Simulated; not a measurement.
# Au8TaRb3, r2SCAN: a self-consistent calculation at fixed positions

Program: an electronic-structure code (development build), plane waves with its own PAW datasets. The cell is disordered. It was generated, and needn't be a real material.

## Input

Lengths are in Å, energies in eV and positions fractional. Keys for the starting density, mixing and convergence are left out.

```yaml
crystal:
  lattice:
    - [6.843044, 1.66955, 0.220469]
    - [-0.667693, 7.294769, -0.660635]
    - [0.71807, -0.069766, 6.120479]
  atoms:
    - { symbol: Au, position: [0.774049, 0.146316, 0.515814] }
    - { symbol: Au, position: [0.317962, 0.597037, 0.039119] }
    - { symbol: Au, position: [0.416491, 0.132483, 0.710274] }
    - { symbol: Au, position: [0.649651, 0.513255, 0.763146] }
    - { symbol: Ta, position: [0.01323, 0.429932, 0.396269] }
    - { symbol: Rb, position: [0.217483, 0.79596, 0.529808] }
    - { symbol: Au, position: [0.766584, 0.808563, 0.619464] }
    - { symbol: Au, position: [0.021142, 0.504778, 0.857181] }
    - { symbol: Au, position: [0.702354, 0.29324, 0.051311] }
    - { symbol: Au, position: [0.625485, 0.56844, 0.361386] }
    - { symbol: Rb, position: [0.077454, 0.02692, 0.078766] }
    - { symbol: Rb, position: [0.587495, 0.913949, 0.119939] }
kpoints:
  mp_grid: { grid: [3, 3, 3], shift: [0.0, 0.0, 0.0] }
magnetization:
  spin_polarized: false
scf:
  occupations: { method: fermi_dirac, width: 0.1055 }
  lower_state_search: "off"
hamiltonian:
  pseudopotentials: { kind: paw }
  xc: r2scan
basis:
  ecutwfc: 500
```

## Result

- Free energy: -125081.0428 eV per cell, -10423.4202 eV per atom (its zero depends on the PAW datasets)
- Energy extrapolated to zero smearing: -125080.8881 eV per cell
- Valence electrons: 192
- k-points at the start of the run: 14
- Spin: not polarised

Electrons near each atom are the smooth valence density's integral over a sphere (radii in Å: Au 1.40, Ta 1.40, Rb 1.40). The spheres may overlap, only waves up to 11 Å⁻¹ are summed, and the values aren't ionic charges.

| Atom | Electrons |
|---|---|
| Au 1 | 17.87 |
| Au 2 | 17.87 |
| Au 3 | 17.78 |
| Au 4 | 18.06 |
| Ta 5 | 10.75 |
| Rb 6 | 7.55 |
| Au 7 | 17.94 |
| Au 8 | 17.82 |
| Au 9 | 17.90 |
| Au 10 | 18.01 |
| Rb 11 | 7.53 |
| Rb 12 | 7.54 |

Long-wave Fourier components of the smooth valence density, as its integral over the cell times exp(-iG·r), in electrons:

| h k l | d, Å | Re | Im |
|---|---|---|---|
| 0 1 0 | 7.213 | -35.0 | -2.93 |
| 1 0 0 | 6.884 | -15.1 | 42.4 |
| 0 0 1 | 6.046 | -3.95 | 23.6 |
| 1 1 0 | 5.440 | 8.33 | -5.79 |
| 0 1 -1 | 4.973 | -21.5 | -7.67 |
| 1 0 1 | 4.953 | -6.89 | -27.4 |
| 1 -1 0 | 4.619 | -16.3 | -3.20 |
| 0 1 1 | 4.355 | -18.0 | -4.25 |
| 1 0 -1 | 4.220 | 1.35 | -22.5 |
| 1 1 1 | 4.096 | 4.51 | -24.9 |
| 1 -1 1 | 4.070 | 5.65 | 2.16 |
| 1 1 -1 | 3.994 | 25.6 | 32.1 |
| 0 2 0 | 3.606 | 21.5 | -25.0 |
| 2 0 0 | 3.442 | -21.6 | -19.8 |

This state isn't known to be the ground state.
